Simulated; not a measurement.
# Rb2I6Pt, PBE: a self-consistent calculation at fixed positions

Program: an electronic-structure code (development build), plane waves with its own PAW datasets. The cell is disordered. It was generated, and needn't be a real material.

## Input

Lengths are in Å, energies in eV and positions fractional. Keys for the starting density, mixing and convergence are left out.

```yaml
crystal:
  lattice:
    - [7.286768, 0.077807, -1.115002]
    - [-0.184076, 6.782987, -1.224497]
    - [1.294822, 0.779636, 6.97904]
  atoms:
    - { symbol: Rb, position: [0.367832, 0.484447, 0.176023] }
    - { symbol: Rb, position: [0.664017, 0.280554, 0.644919] }
    - { symbol: I, position: [0.066018, 0.144159, 0.911484] }
    - { symbol: I, position: [0.702228, 0.077773, 0.147356] }
    - { symbol: I, position: [0.903628, 0.60716, 0.021152] }
    - { symbol: I, position: [0.126389, 0.529189, 0.637916] }
    - { symbol: I, position: [0.536479, 0.805582, 0.819119] }
    - { symbol: I, position: [0.748056, 0.744788, 0.42685] }
    - { symbol: Pt, position: [0.259736, 0.985991, 0.528644] }
kpoints:
  mp_grid: { grid: [3, 3, 3], shift: [0.5, 0.0, 0.0] }
magnetization:
  spin_polarized: false
scf:
  occupations: { method: fermi_dirac }
  lower_state_search: "off"
hamiltonian:
  pseudopotentials: { kind: paw }
  xc: pbe
basis:
  ecutwfc: 420
```

## Result

- Free energy: -64135.1717 eV per cell, -7126.1302 eV per atom (its zero depends on the PAW datasets)
- Energy extrapolated to zero smearing: -64135.0223 eV per cell
- Valence electrons: 138
- k-points at the start of the run: 14
- Spin: not polarised

Electrons near each atom are the smooth valence density's integral over a sphere (radii in Å: Rb 1.40, I 1.40, Pt 1.40). The spheres may overlap, only waves up to 11 Å⁻¹ are summed, and the values aren't ionic charges.

| Atom | Electrons |
|---|---|
| Rb 1 | 7.44 |
| Rb 2 | 7.45 |
| I 3 | 14.99 |
| I 4 | 15.07 |
| I 5 | 15.01 |
| I 6 | 15.01 |
| I 7 | 15.01 |
| I 8 | 14.99 |
| Pt 9 | 16.53 |

Long-wave Fourier components of the smooth valence density, as the integral over the cell of the density times exp(-iG·r), in electrons:

| h k l | d, Å | Re | Im |
|---|---|---|---|
| 1 0 0 | 7.367 | 7.82 | 9.63 |
| 0 0 1 | 7.119 | 2.80 | 14.7 |
| 0 1 0 | 6.877 | 8.11 | 15.9 |
| 1 0 1 | 5.207 | 28.5 | 20.5 |
| 0 1 -1 | 5.133 | 0.10 | -8.69 |
| 1 1 0 | 5.061 | -26.5 | -7.10 |
| 1 0 -1 | 5.036 | -10.7 | 10.6 |
| 1 -1 0 | 4.995 | -3.11 | 9.59 |
| 0 1 1 | 4.779 | -3.30 | -12.9 |
| 1 -1 1 | 4.240 | -4.07 | 7.85 |
| 1 1 -1 | 4.184 | -20.5 | 4.91 |
| 1 1 1 | 4.068 | 25.1 | -1.85 |
| 1 -1 -1 | 3.953 | 7.39 | 24.5 |
| 2 0 0 | 3.684 | -14.6 | -19.6 |

This state isn't known to be the ground state.
